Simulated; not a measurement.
# Hg2Ba2Cr2, a composed functional: a self-consistent calculation at fixed positions

Program: an electronic-structure code (development build), plane waves with its own PAW datasets. The cell is a known structure type with other elements put in, at an estimated volume. It was generated, and needn't be a real material.

## Input

Lengths are in Å, energies in eV and positions fractional. Keys for the starting density, mixing and convergence are left out.

```yaml
crystal:
  lattice:
    - [4.615145, 0.0, 0.0]
    - [-2.307572, 3.996837, 0.0]
    - [0.0, 0.0, 9.227442]
  atoms:
    - { symbol: Hg, position: [0.3333, 0.6667, 0.25] }
    - { symbol: Hg, position: [0.6666, 0.3333, 0.75] }
    - { symbol: Ba, position: [0.0, 0.0, 0.0] }
    - { symbol: Ba, position: [0.0, 0.0, 0.5] }
    - { symbol: Cr, position: [0.3333, 0.6667, 0.75], spin: 3.0 }
    - { symbol: Cr, position: [0.6666, 0.3333, 0.25], spin: -3.0 }
kpoints:
  mp_grid: { grid: [3, 3, 1], shift: [0, 0, 0] }
magnetization:
  spin_polarized: true
scf:
  occupations: { method: fermi_dirac }
hamiltonian:
  pseudopotentials: { kind: paw }
  xc:
    exchange: pbe
    correlation: pbe
    exx: { coeff: 0.249, omega: 0.172 }
basis:
  ecutwfc: 420
```

## Result

The hybrid ran on the mesh above. Its free energy and density were then corrected to a 5×5×2 mesh, by adding the change that a PBE run showed between the two meshes.

- Free energy: -46295.5750 eV per cell, -7715.9292 eV per atom (its zero depends on the PAW datasets)
- Valence electrons: 88
- k-points at the start of the run: 5
- Spin: collinear
- Total spin moment of the cell: about 0.0 μB

Electrons near each atom are the smooth valence density's integral over a sphere (radii in Å: Hg 1.40, Ba 1.40, Cr 1.40). The spheres may overlap, only waves up to 11 Å⁻¹ are summed, and the values aren't ionic charges. The spin moments are the program's own, from other spheres that don't overlap.

| Atom | Electrons | Spin moment, μB |
|---|---|---|
| Hg 1 | 18.76 | -0.04 |
| Hg 2 | 18.76 | 0.04 |
| Ba 3 | 7.37 | 0.00 |
| Ba 4 | 7.37 | 0.00 |
| Cr 5 | 13.13 | 4.01 |
| Cr 6 | 13.13 | -4.01 |

Long-wave Fourier components of the smooth valence density, as its integral over the cell times exp(-iG·r), in electrons:

| h k l | d, Å | Re | Im |
|---|---|---|---|
| 0 0 2 | 4.614 | -43.7 | 0.00 |
| 0 1 0 | 3.997 | -15.8 | 0.00 |
| 1 0 0 | 3.997 | -15.8 | -0.01 |
| 1 -1 0 | 3.997 | -15.8 | -0.01 |
| 0 1 1 | 3.668 | 6.74 | 0.00 |
| 0 1 -1 | 3.668 | -6.74 | 0.00 |
| 1 0 1 | 3.668 | -6.74 | 0.00 |
| 1 0 -1 | 3.668 | 6.74 | 0.00 |
| 1 -1 1 | 3.668 | 6.74 | 0.00 |
| 1 -1 -1 | 3.668 | -6.74 | 0.00 |
| 0 1 2 | 3.021 | 28.9 | 0.00 |
| 0 1 -2 | 3.021 | 28.9 | 0.00 |
| 1 0 2 | 3.021 | 28.9 | 0.01 |
| 1 0 -2 | 3.021 | 28.9 | 0.01 |

This state isn't known to be the ground state.
